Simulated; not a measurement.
# NaO2Cu, ωPBEh: a self-consistent calculation at fixed positions

Program: an electronic-structure code (development build), plane waves with its own PAW datasets. The cell is a known structure type with other elements put in, at an estimated volume. It was generated, and needn't be a real material.

## Input

Lengths are in Å, energies in eV and positions fractional. Keys for the starting density, mixing and convergence are left out.

```yaml
crystal:
  lattice:
    - [3.090992, 0.0, 0.0]
    - [-1.545496, 2.67688, 0.0]
    - [0.0, -1.784583, 5.165622]
  atoms:
    - { symbol: Na, position: [0.0, 0.0, 0.0] }
    - { symbol: O, position: [0.234, 0.468, 0.702] }
    - { symbol: O, position: [0.766, 0.532, 0.298] }
    - { symbol: Cu, position: [0.5, 0.0, 0.5], spin: 1.0 }
kpoints:
  mp_grid: { grid: [7, 7, 4], shift: [0, 0, 0] }
magnetization:
  spin_polarized: true
scf:
  occupations: { method: fermi_dirac, width: 0.023 }
hamiltonian:
  pseudopotentials: { kind: paw }
  xc: wpbeh
basis:
  ecutwfc: 420
```

## Result

- Free energy: -9244.9464 eV per cell, -2311.2366 eV per atom (its zero depends on the PAW datasets)
- Energy extrapolated to zero smearing: -9244.9464 eV per cell
- Valence electrons: 40
- k-points at the start of the run: 60
- Spin: collinear
- Total spin moment of the cell: about 2.0 μB

Electrons near each atom are the smooth valence density's integral over a sphere (radii in Å: Na 1.40, O 0.95, Cu 1.40). The spheres may overlap, only waves up to 11 Å⁻¹ are summed, and the values aren't ionic charges. The spin moments are the program's own, from other spheres that don't overlap.

| Atom | Electrons | Spin moment, μB |
|---|---|---|
| Na 1 | 8.55 | 0.01 |
| O 2 | 5.64 | 0.49 |
| O 3 | 5.64 | 0.49 |
| Cu 4 | 18.77 | 1.02 |

Long-wave Fourier components of the smooth valence density, as its integral over the cell times exp(-iG·r), in electrons:

| h k l | d, Å | Re | Im |
|---|---|---|---|
| 0 0 1 | 5.166 | -12.4 | 0.00 |
| 0 1 -1 | 2.638 | -6.36 | 0.00 |
| 1 0 0 | 2.638 | -6.36 | 0.00 |
| 1 -1 0 | 2.638 | -6.36 | 0.00 |
| 0 0 2 | 2.583 | 12.9 | 0.00 |
| 1 0 -1 | 2.530 | 11.6 | 0.00 |
| 1 -1 1 | 2.530 | 11.6 | 0.00 |
| 0 1 0 | 2.530 | 11.6 | 0.00 |
| 0 1 -2 | 2.202 | 24.1 | 0.00 |
| 1 0 1 | 2.202 | 24.1 | 0.00 |
| 1 -1 -1 | 2.202 | 24.1 | 0.00 |
| 1 0 -2 | 2.026 | -3.14 | 0.00 |
| 1 -1 2 | 2.026 | -3.14 | 0.00 |
| 0 1 1 | 2.026 | -3.14 | 0.00 |

This state isn't known to be the ground state.
